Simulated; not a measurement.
# N2Zn2Li2, r2SCAN: a self-consistent calculation at fixed positions

Program: an electronic-structure code (development build), plane waves with its own PAW datasets. The cell is strained, with displaced atoms. It was generated, and needn't be a real material.

## Input

Lengths are in Å, energies in eV and positions fractional. Keys for the starting density, mixing and convergence are left out.

```yaml
crystal:
  lattice:
    - [-2.466843, 4.839843, 2.46143]
    - [2.415452, 0.017111, 2.375818]
    - [2.434615, 2.404834, -0.002053]
  atoms:
    - { symbol: "N", position: [0.001033, 0.010837, 0.987854] }
    - { symbol: "N", position: [0.502212, 0.503072, 0.995973] }
    - { symbol: Zn, position: [0.378391, 0.132516, 0.750742] }
    - { symbol: Zn, position: [0.866713, 0.619879, 0.767026] }
    - { symbol: Li, position: [0.126695, 0.381811, 0.247324] }
    - { symbol: Li, position: [0.629838, 0.866609, 0.234063] }
kpoints:
  mp_grid: { grid: [3, 6, 6], shift: [0.5, 0.0, 0.0] }
magnetization:
  spin_polarized: false
scf:
  occupations: { method: cold, width: 0.0199 }
  lower_state_search: "off"
hamiltonian:
  pseudopotentials: { kind: paw }
  xc: r2scan
basis:
  ecutwfc: 500
```

## Result

- Free energy: -7833.4834 eV per cell, -1305.5806 eV per atom (its zero depends on the PAW datasets)
- Energy extrapolated to zero smearing: -7833.4834 eV per cell
- Valence electrons: 40
- k-points at the start of the run: 56
- Spin: not polarised

Electrons near each atom are the smooth valence density's integral over a sphere (radii in Å: N 1.02, Zn 1.40, Li 1.40). The spheres may overlap, only waves up to 11 Å⁻¹ are summed, and the values aren't ionic charges.

| Atom | Electrons |
|---|---|
| N 1 | 4.91 |
| N 2 | 4.93 |
| Zn 3 | 11.76 |
| Zn 4 | 11.79 |
| Li 5 | 3.80 |
| Li 6 | 3.86 |

Long-wave Fourier components of the smooth valence density, as the integral over the cell of the density times exp(-iG·r), in electrons:

| h k l | d, Å | Re | Im |
|---|---|---|---|
| 1 0 0 | 5.647 | -0.51 | 0.61 |
| 0 1 1 | 2.920 | 0.09 | 0.41 |
| 1 0 1 | 2.896 | 0.08 | 0.45 |
| 0 1 0 | 2.870 | -0.60 | -0.50 |
| 2 0 0 | 2.824 | 6.05 | 12.5 |
| 0 0 1 | 2.787 | 7.71 | 12.9 |
| 1 1 1 | 2.784 | 5.67 | -12.6 |
| 1 -1 0 | 2.757 | 6.99 | -12.3 |
| 1 -1 -1 | 2.438 | -12.6 | -0.99 |
| 2 0 1 | 2.408 | -12.6 | 0.47 |
| 1 1 0 | 2.398 | -12.6 | -0.36 |
| 1 0 -1 | 2.231 | 0.68 | 0.96 |
| 2 1 1 | 2.217 | 0.80 | 0.49 |
| 2 -1 0 | 2.212 | 0.16 | 0.66 |

This state isn't known to be the ground state.
